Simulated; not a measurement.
# Cs2YCl6Be, PBE: a self-consistent calculation at fixed positions

Program: an electronic-structure code (development build), plane waves with its own PAW datasets. The cell is a crystal's, with a point defect. It was generated, and needn't be a real material.

## Input

Lengths are in Å, energies in eV and positions fractional. Keys for the starting density, mixing and convergence are left out.

```yaml
crystal:
  lattice:
    - [-0.14136, 5.414261, 5.510517]
    - [5.23415, 0.098178, 5.27098]
    - [5.442019, 5.382593, -0.109691]
  atoms:
    - { symbol: Cs, position: [0.238501, 0.250672, 0.263417] }
    - { symbol: Cs, position: [0.742229, 0.762912, 0.762384] }
    - { symbol: "Y", position: [0.018791, 0.998006, 0.98971] }
    - { symbol: Cl, position: [0.760958, 0.258323, 0.23589] }
    - { symbol: Cl, position: [0.235906, 0.753203, 0.255492] }
    - { symbol: Cl, position: [0.269932, 0.767947, 0.713118] }
    - { symbol: Cl, position: [0.76656, 0.231202, 0.778038] }
    - { symbol: Cl, position: [0.24682, 0.242691, 0.757531] }
    - { symbol: Cl, position: [0.756346, 0.737349, 0.236572] }
    - { symbol: Be, position: [0.528144, 0.51456, 0.482086] }
kpoints:
  mp_grid: { grid: [3, 3, 3], shift: [0.5, 0.0, 0.0] }
magnetization:
  spin_polarized: false
scf:
  occupations: { method: fermi_dirac }
  lower_state_search: "off"
hamiltonian:
  pseudopotentials: { kind: paw }
  xc: pbe
basis:
  ecutwfc: 420
```

## Result

- Free energy: -21776.2303 eV per cell, -2177.6230 eV per atom (its zero depends on the PAW datasets)
- Energy extrapolated to zero smearing: -21776.1772 eV per cell
- Valence electrons: 73
- k-points at the start of the run: 14
- Spin: not polarised

Electrons near each atom are the smooth valence density's integral over a sphere (radii in Å: Cs 1.40, Y 1.40, Cl 1.28, Be 1.31). The spheres may overlap, only waves up to 11 Å⁻¹ are summed, and the values aren't ionic charges.

| Atom | Electrons |
|---|---|
| Cs 1 | 6.68 |
| Cs 2 | 6.68 |
| Y 3 | 8.86 |
| Cl 4 | 6.20 |
| Cl 5 | 6.23 |
| Cl 6 | 6.20 |
| Cl 7 | 6.25 |
| Cl 8 | 6.23 |
| Cl 9 | 6.20 |
| Be 10 | 1.09 |

Long-wave Fourier components of the smooth valence density, as its integral over the cell times exp(-iG·r), in electrons:

| h k l | d, Å | Re | Im |
|---|---|---|---|
| 1 0 0 | 6.391 | 8.77 | -0.78 |
| 0 0 1 | 6.341 | 8.18 | 0.23 |
| 1 1 1 | 6.176 | 7.14 | -0.30 |
| 0 1 0 | 6.027 | 8.82 | 0.12 |
| 1 1 0 | 5.436 | 8.38 | -3.60 |
| 0 1 1 | 5.400 | 8.64 | 1.55 |
| 1 0 1 | 5.348 | 8.81 | 1.85 |
| 1 0 -1 | 3.961 | 7.17 | 3.51 |
| 2 1 1 | 3.860 | 6.84 | -2.33 |
| 1 1 2 | 3.826 | 6.92 | -0.09 |
| 1 -1 0 | 3.774 | 6.63 | -0.02 |
| 0 1 -1 | 3.766 | 6.47 | -4.17 |
| 1 2 1 | 3.713 | 6.55 | -1.67 |
| 2 1 0 | 3.350 | 4.73 | -0.96 |

This state isn't known to be the ground state.
